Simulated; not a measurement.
# Sb2Pd2Sr, r2SCAN: a self-consistent calculation at fixed positions

Program: an electronic-structure code (development build), plane waves with its own PAW datasets. The cell is a known structure type with other elements put in, at an estimated volume. It was generated, and needn't be a real material.

## Input

Lengths are in Å, energies in eV and positions fractional. Keys for the starting density, mixing and convergence are left out.

```yaml
crystal:
  lattice:
    - [0.0, 4.60014, 0.0]
    - [4.60014, 0.0, 0.0]
    - [2.30007, 2.30007, -5.271016]
  atoms:
    - { symbol: Sb, position: [0.386, 0.386, 0.228] }
    - { symbol: Sb, position: [0.614, 0.614, 0.772] }
    - { symbol: Pd, position: [0.75, 0.25, 0.5] }
    - { symbol: Pd, position: [0.25, 0.75, 0.5] }
    - { symbol: Sr, position: [0.0, 0.0, 0.0] }
kpoints:
  mp_grid: { grid: [4, 4, 4], shift: [0.0, 0.0, 0.5] }
magnetization:
  spin_polarized: false
scf:
  occupations: { method: fermi_dirac }
  lower_state_search: "off"
hamiltonian:
  pseudopotentials: { kind: paw }
  xc: r2scan
basis:
  ecutwfc: 500
```

## Result

- Free energy: -30527.8892 eV per cell, -6105.5778 eV per atom (its zero depends on the PAW datasets)
- Energy extrapolated to zero smearing: -30527.8519 eV per cell
- Valence electrons: 76
- k-points at the start of the run: 11
- Spin: not polarised

Electrons near each atom are the smooth valence density's integral over a sphere (radii in Å: Sb 1.40, Pd 1.40, Sr 1.40). The spheres may overlap, only waves up to 11 Å⁻¹ are summed, and the values aren't ionic charges.

| Atom | Electrons |
|---|---|
| Sb 1 | 13.44 |
| Sb 2 | 13.44 |
| Pd 3 | 17.36 |
| Pd 4 | 17.36 |
| Sr 5 | 8.03 |

Long-wave Fourier components of the smooth valence density, as the integral over the cell of the density times exp(-iG·r), in electrons:

| h k l | d, Å | Re | Im |
|---|---|---|---|
| 0 0 1 | 5.271 | -20.4 | 0.00 |
| 0 1 0 | 4.216 | -10.5 | 0.00 |
| 0 1 1 | 4.216 | -10.5 | 0.00 |
| 1 0 0 | 4.216 | -10.5 | 0.00 |
| 1 0 1 | 4.216 | -10.5 | 0.00 |
| 1 1 1 | 3.253 | -0.91 | 0.00 |
| 1 -1 0 | 3.253 | -0.91 | 0.00 |
| 0 1 2 | 2.792 | 13.3 | 0.00 |
| 0 1 -1 | 2.792 | 13.3 | 0.00 |
| 1 0 2 | 2.792 | 13.3 | 0.00 |
| 1 0 -1 | 2.792 | 13.3 | 0.00 |
| 1 1 0 | 2.768 | 28.3 | 0.00 |
| 1 1 2 | 2.768 | 28.3 | 0.00 |
| 1 -1 1 | 2.768 | 28.3 | 0.00 |

This state isn't known to be the ground state.
